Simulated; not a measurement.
# Fe2O6La2, r2SCAN +U: a self-consistent calculation at fixed positions

Program: an electronic-structure code (development build), plane waves with its own PAW datasets. The cell is a known structure type with other elements put in, at an estimated volume. It was generated, and needn't be a real material.

## Input

Lengths are in Å, energies in eV and positions fractional. Keys for the starting density, mixing and convergence are left out.

```yaml
crystal:
  lattice:
    - [3.92487992, 3.92487992, 0.0]
    - [0.0, 3.92487992, 3.92487992]
    - [3.92487992, 0.0, 3.92487992]
  atoms:
    - { symbol: Fe, position: [0.25, 0.25, 0.25] }
    - { symbol: Fe, position: [0.75, 0.75, 0.75] }
    - { symbol: O, position: [0.0, 0.5, 0.5] }
    - { symbol: O, position: [0.5, 0.0, 0.0] }
    - { symbol: O, position: [0.0, 0.5, 0.0] }
    - { symbol: O, position: [0.5, 0.0, 0.5] }
    - { symbol: O, position: [0.0, 0.0, 0.5] }
    - { symbol: O, position: [0.5, 0.5, 0.0] }
    - { symbol: La, position: [0.0, 0.0, 0.0] }
    - { symbol: La, position: [0.5, 0.5, 0.5] }
kpoints:
  mp_grid: { grid: [4, 4, 4], shift: [0.0, 0.0, 0.0] }
magnetization:
  spin_polarized: true
scf:
  occupations: { method: gaussian, width: 0.0129 }
hamiltonian:
  pseudopotentials: { kind: paw }
  xc: r2scan
  hubbard:
    projectors: all-electron-ortho-atomic
    sites: [{ species: Fe, l: d, u_eff: 2.03 }]
basis:
  ecutwfc: 500
```

## Result

- Free energy: -24922.7180 eV per cell, -2492.2718 eV per atom (its zero depends on the PAW datasets)
- Energy extrapolated to zero smearing: -24922.7180 eV per cell
- Valence electrons: 90
- k-points at the start of the run: 36 (the crystal's symmetry wasn't imposed)
- Spin: collinear
- Total spin moment of the cell: about 0.0 μB

Electrons near each atom are the smooth valence density's integral over a sphere (radii in Å: Fe 1.40, O 0.95, La 1.40). The spheres may overlap, only waves up to 11 Å⁻¹ are summed, and the values aren't ionic charges. The spin moments are the program's own, from other spheres that don't overlap.

| Atom | Electrons | Spin moment, μB |
|---|---|---|
| Fe 1 | 16.28 | 3.86 |
| Fe 2 | 16.28 | -3.86 |
| O 3 | 5.76 | 0.00 |
| O 4 | 5.76 | 0.00 |
| O 5 | 5.76 | 0.00 |
| O 6 | 5.76 | 0.00 |
| O 7 | 5.76 | 0.00 |
| O 8 | 5.76 | 0.00 |
| La 9 | 8.03 | 0.00 |
| La 10 | 8.03 | 0.00 |

Long-wave Fourier components of the smooth valence density, as the integral over the cell of the density times exp(-iG·r), in electrons:

| h k l | d, Å | Re | Im |
|---|---|---|---|
| 0 1 1 | 3.925 | -24.2 | 0.00 |
| 1 0 1 | 3.925 | -24.2 | 0.00 |
| 1 1 0 | 3.925 | -24.2 | 0.00 |
| 0 1 -1 | 2.775 | 19.6 | 0.00 |
| 1 0 -1 | 2.775 | 19.6 | 0.00 |
| 1 1 2 | 2.775 | 19.6 | 0.00 |
| 1 2 1 | 2.775 | 19.6 | 0.00 |
| 1 -1 0 | 2.775 | 19.6 | 0.00 |
| 2 1 1 | 2.775 | 19.6 | 0.00 |
| 0 0 2 | 2.266 | 7.21 | 0.00 |
| 0 2 0 | 2.266 | 7.21 | 0.00 |
| 2 0 0 | 2.266 | 7.21 | 0.00 |
| 2 2 2 | 2.266 | 7.21 | 0.00 |
| 0 2 2 | 1.962 | 36.8 | 0.00 |

This state isn't known to be the ground state.
